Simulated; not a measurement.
# Pr2PdK2O6, PBE: a self-consistent calculation at fixed positions

Program: an electronic-structure code (development build), plane waves with its own PAW datasets. The cell is a crystal's, with a point defect. It was generated, and needn't be a real material.

## Input

Lengths are in Å, energies in eV and positions fractional. Keys for the starting density, mixing and convergence are left out.

```yaml
crystal:
  lattice:
    - [-0.015608, 4.030378, -0.003709]
    - [6.816274, -2.041341, -0.023807]
    - [2.010713, -0.000936, -7.137601]
  atoms:
    - { symbol: Pr, position: [0.655298, 0.30227, 0.915065] }
    - { symbol: Pr, position: [0.356366, 0.706017, 0.070083] }
    - { symbol: Pd, position: [0.020013, 0.995995, 0.742566] }
    - { symbol: K, position: [0.31242, 0.699612, 0.56018] }
    - { symbol: K, position: [0.628328, 0.279997, 0.449268] }
    - { symbol: O, position: [0.837874, 0.673938, 0.838456] }
    - { symbol: O, position: [0.156842, 0.321992, 0.145783] }
    - { symbol: O, position: [0.49451, 0.985274, 0.787188] }
    - { symbol: O, position: [0.555824, 0.024918, 0.187071] }
    - { symbol: O, position: [0.192635, 0.307489, 0.736299] }
    - { symbol: O, position: [0.870724, 0.688415, 0.283619] }
kpoints:
  mp_grid: { grid: [5, 3, 3], shift: [0.0, 0.0, 0.0] }
magnetization:
  spin_polarized: false
scf:
  occupations: { method: gaussian, width: 0.2619 }
  lower_state_search: "off"
hamiltonian:
  pseudopotentials: { kind: paw }
  xc: pbe
basis:
  ecutwfc: 420
```

## Result

- Free energy: -27327.2796 eV per cell, -2484.2981 eV per atom (its zero depends on the PAW datasets)
- Energy extrapolated to zero smearing: -27326.9720 eV per cell
- Valence electrons: 98
- k-points at the start of the run: 23
- Spin: not polarised

Electrons near each atom are the smooth valence density's integral over a sphere (radii in Å: Pr 1.40, Pd 1.40, K 1.40, O 0.95). The spheres may overlap, only waves up to 11 Å⁻¹ are summed, and the values aren't ionic charges.

| Atom | Electrons |
|---|---|
| Pr 1 | 10.34 |
| Pr 2 | 10.26 |
| Pd 3 | 17.47 |
| K 4 | 7.88 |
| K 5 | 7.88 |
| O 6 | 5.57 |
| O 7 | 5.45 |
| O 8 | 5.66 |
| O 9 | 5.42 |
| O 10 | 5.61 |
| O 11 | 5.47 |

Long-wave Fourier components of the smooth valence density, as its integral over the cell times exp(-iG·r), in electrons:

| h k l | d, Å | Re | Im |
|---|---|---|---|
| 0 0 1 | 7.130 | 12.0 | 18.2 |
| 0 1 0 | 6.546 | 8.24 | -0.15 |
| 0 1 1 | 5.659 | 3.03 | 14.3 |
| 0 1 -1 | 4.272 | -4.15 | -14.1 |
| 1 -1 0 | 3.861 | -2.43 | -2.98 |
| 1 0 0 | 3.843 | -0.81 | -2.02 |
| 0 1 2 | 3.570 | -13.9 | -2.98 |
| 0 0 2 | 3.565 | -17.2 | -1.54 |
| 1 -1 -1 | 3.513 | -5.36 | -10.4 |
| 1 0 1 | 3.506 | 0.25 | 11.9 |
| 0 2 1 | 3.343 | -4.68 | 14.0 |
| 1 -1 1 | 3.288 | 2.52 | 15.5 |
| 0 2 0 | 3.273 | -10.8 | -1.02 |
| 1 0 -1 | 3.272 | -5.17 | -9.40 |

This state isn't known to be the ground state.
